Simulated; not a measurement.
# O12H4Ni4, PBE +U: a self-consistent calculation at fixed positions

Program: an electronic-structure code (development build), plane waves with its own PAW datasets. The cell is a known structure type with other elements put in, at an estimated volume. It was generated, and needn't be a real material.

## Input

Lengths are in Å, energies in eV and positions fractional. Keys for the starting density, mixing and convergence are left out.

```yaml
crystal:
  lattice:
    - [7.45277503, -4.27990476, 0.0]
    - [0.0, 2.71985715, -3.98545579]
    - [-2.99682515, -4.27990476, 0.0]
  atoms:
    - { symbol: O, position: [0.279, 0.779, 0.544] }
    - { symbol: O, position: [0.779, 0.779, 0.044] }
    - { symbol: O, position: [0.1105, 0.044, 0.3755] }
    - { symbol: O, position: [0.6105, 0.044, 0.8755] }
    - { symbol: O, position: [0.478, 0.442, 0.743] }
    - { symbol: O, position: [0.978, 0.442, 0.243] }
    - { symbol: O, position: [0.221, 0.221, 0.956] }
    - { symbol: O, position: [0.721, 0.221, 0.456] }
    - { symbol: O, position: [0.3895, 0.956, 0.1245] }
    - { symbol: O, position: [0.8895, 0.956, 0.6245] }
    - { symbol: O, position: [0.022, 0.558, 0.757] }
    - { symbol: O, position: [0.522, 0.558, 0.257] }
    - { symbol: H, position: [0.07325, 0.8535, 0.63375] }
    - { symbol: H, position: [0.57325, 0.8535, 0.13375] }
    - { symbol: H, position: [0.42675, 0.1465, 0.86625] }
    - { symbol: H, position: [0.92675, 0.1465, 0.36625] }
    - { symbol: Ni, position: [0.17745, 0.6451, 0.11275], spin: 2.0 }
    - { symbol: Ni, position: [0.67745, 0.6451, 0.61275], spin: -2.0 }
    - { symbol: Ni, position: [0.32255, 0.3549, 0.38725], spin: 2.0 }
    - { symbol: Ni, position: [0.82255, 0.3549, 0.88725], spin: -2.0 }
kpoints:
  mp_grid: { grid: [3, 5, 4], shift: [0.5, 0.0, 0.0] }
magnetization:
  spin_polarized: true
scf:
  occupations: { method: fermi_dirac, width: 0.0128 }
hamiltonian:
  pseudopotentials: { kind: paw }
  xc: pbe
  hubbard:
    projectors: all-electron-ortho-atomic
    sites: [{ species: Ni, l: d, u_eff: 2.95 }]
basis:
  ecutwfc: 420
```

## Result

- Free energy: -30190.1588 eV per cell, -1509.5079 eV per atom (its zero depends on the PAW datasets)
- Energy extrapolated to zero smearing: -30190.1574 eV per cell
- Valence electrons: 148
- k-points at the start of the run: 31
- Spin: collinear
- Total spin moment of the cell: about -4.0 μB

Electrons near each atom are the smooth valence density's integral over a sphere (radii in Å: O 0.95, H 0.66, Ni 1.38). The spheres may overlap, only waves up to 11 Å⁻¹ are summed, and the values aren't ionic charges. The spin moments are the program's own, from other spheres that don't overlap.

| Atom | Electrons | Spin moment, μB |
|---|---|---|
| O 1 | 5.39 | -0.52 |
| O 2 | 5.39 | -0.52 |
| O 3 | 5.39 | -0.52 |
| O 4 | 5.39 | -0.52 |
| O 5 | 5.39 | -0.52 |
| O 6 | 5.39 | -0.52 |
| O 7 | 5.39 | -0.52 |
| O 8 | 5.39 | -0.52 |
| O 9 | 5.39 | -0.52 |
| O 10 | 5.39 | -0.52 |
| O 11 | 5.39 | -0.52 |
| O 12 | 5.39 | -0.52 |
| H 13 | 0.33 | 0.05 |
| H 14 | 0.33 | 0.05 |
| H 15 | 0.33 | 0.05 |
| H 16 | 0.33 | 0.05 |
| Ni 17 | 17.86 | 0.72 |
| Ni 18 | 17.86 | 0.72 |
| Ni 19 | 17.86 | 0.72 |
| Ni 20 | 17.86 | 0.72 |

Long-wave Fourier components of the smooth valence density, as its integral over the cell times exp(-iG·r), in electrons:

| h k l | d, Å | Re | Im |
|---|---|---|---|
| 1 0 -1 | 4.420 | 48.2 | 0.00 |
| 0 1 0 | 3.986 | -30.9 | 0.00 |
| 1 -1 1 | 3.986 | -30.9 | 0.00 |
| 2 0 0 | 3.986 | -30.9 | 0.00 |
| 1 0 1 | 3.535 | -21.9 | 0.00 |
| 1 1 -1 | 3.535 | -21.9 | 0.00 |
| 2 -1 0 | 3.535 | -21.9 | 0.00 |
| 1 -1 -1 | 2.597 | -39.6 | 0.00 |
| 0 1 -2 | 2.597 | -39.6 | 0.00 |
| 3 0 -1 | 2.597 | -39.6 | 0.00 |
| 1 -2 1 | 2.413 | 28.4 | 0.00 |
| 2 1 0 | 2.413 | 28.4 | 0.00 |
| 3 -1 1 | 2.413 | 28.4 | 0.00 |
| 0 0 2 | 2.239 | 4.95 | 0.00 |

This state isn't known to be the ground state.
